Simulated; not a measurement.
# Ba2Zr2F12, PBE: a self-consistent calculation at fixed positions

Program: an electronic-structure code (development build), plane waves with its own PAW datasets. The cell is strained, with displaced atoms. It was generated, and needn't be a real material.

## Input

Lengths are in Å, energies in eV and positions fractional. Keys for the starting density, mixing and convergence are left out.

```yaml
crystal:
  lattice:
    - [3.830167, 5.623461, -0.027553]
    - [3.853007, -5.638908, -0.059011]
    - [0.062108, -0.015265, -5.399165]
  atoms:
    - { symbol: Ba, position: [0.2502, 0.742464, 0.541122] }
    - { symbol: Ba, position: [0.749358, 0.262533, 0.407714] }
    - { symbol: Zr, position: [0.24848, 0.260995, 0.9992] }
    - { symbol: Zr, position: [0.746156, 0.753415, 0.015268] }
    - { symbol: F, position: [0.432437, 0.550495, 0.832465] }
    - { symbol: F, position: [0.074143, 0.931569, 0.863386] }
    - { symbol: F, position: [0.566928, 0.432021, 0.125329] }
    - { symbol: F, position: [0.941664, 0.077377, 0.166534] }
    - { symbol: F, position: [0.683999, 0.932637, 0.756165] }
    - { symbol: F, position: [0.828775, 0.57616, 0.75566] }
    - { symbol: F, position: [0.947609, 0.699761, 0.25222] }
    - { symbol: F, position: [0.581523, 0.817141, 0.23747] }
    - { symbol: F, position: [0.310328, 0.063515, 0.24187] }
    - { symbol: F, position: [0.174932, 0.439065, 0.249141] }
    - { symbol: F, position: [0.077481, 0.32259, 0.754393] }
    - { symbol: F, position: [0.422584, 0.174568, 0.776035] }
kpoints:
  mp_grid: { grid: [3, 3, 4], shift: [0.5, 0.5, 0.0] }
magnetization:
  spin_polarized: false
scf:
  occupations: { method: fermi_dirac }
  lower_state_search: "off"
hamiltonian:
  pseudopotentials: { kind: paw }
  xc: pbe
basis:
  ecutwfc: 420
```

## Result

- Free energy: -29993.4854 eV per cell, -1874.5928 eV per atom (its zero depends on the PAW datasets)
- Energy extrapolated to zero smearing: -29993.4854 eV per cell
- Valence electrons: 128
- k-points at the start of the run: 19
- Spin: not polarised

Electrons near each atom are the smooth valence density's integral over a sphere (radii in Å: Ba 1.40, Zr 1.40, F 0.96). The spheres may overlap, only waves up to 11 Å⁻¹ are summed, and the values aren't ionic charges.

| Atom | Electrons |
|---|---|
| Ba 1 | 7.37 |
| Ba 2 | 7.35 |
| Zr 3 | 10.73 |
| Zr 4 | 10.72 |
| F 5 | 6.78 |
| F 6 | 6.75 |
| F 7 | 6.80 |
| F 8 | 6.77 |
| F 9 | 6.74 |
| F 10 | 6.74 |
| F 11 | 6.76 |
| F 12 | 6.85 |
| F 13 | 6.76 |
| F 14 | 6.77 |
| F 15 | 6.78 |
| F 16 | 6.78 |

Long-wave Fourier components of the smooth valence density, as its integral over the cell times exp(-iG·r), in electrons:

| h k l | d, Å | Re | Im |
|---|---|---|---|
| 0 1 0 | 6.358 | -0.91 | 0.24 |
| 1 0 0 | 6.334 | 1.49 | -1.69 |
| 1 -1 0 | 5.631 | 22.7 | 0.04 |
| 0 0 1 | 5.398 | 23.8 | -2.36 |
| 0 1 1 | 4.160 | 1.57 | -3.83 |
| 1 0 1 | 4.141 | -0.27 | -2.01 |
| 1 0 -1 | 4.077 | -3.09 | 2.44 |
| 0 1 -1 | 4.071 | -0.27 | -0.16 |
| 1 -1 -1 | 3.908 | 33.1 | -2.81 |
| 1 -1 1 | 3.886 | 33.7 | -0.24 |
| 1 1 0 | 3.841 | -17.3 | 1.51 |
| 1 -2 0 | 3.378 | -0.86 | -1.29 |
| 2 -1 0 | 3.368 | -2.11 | -0.08 |
| 0 2 0 | 3.179 | -4.70 | 2.07 |

This state isn't known to be the ground state.
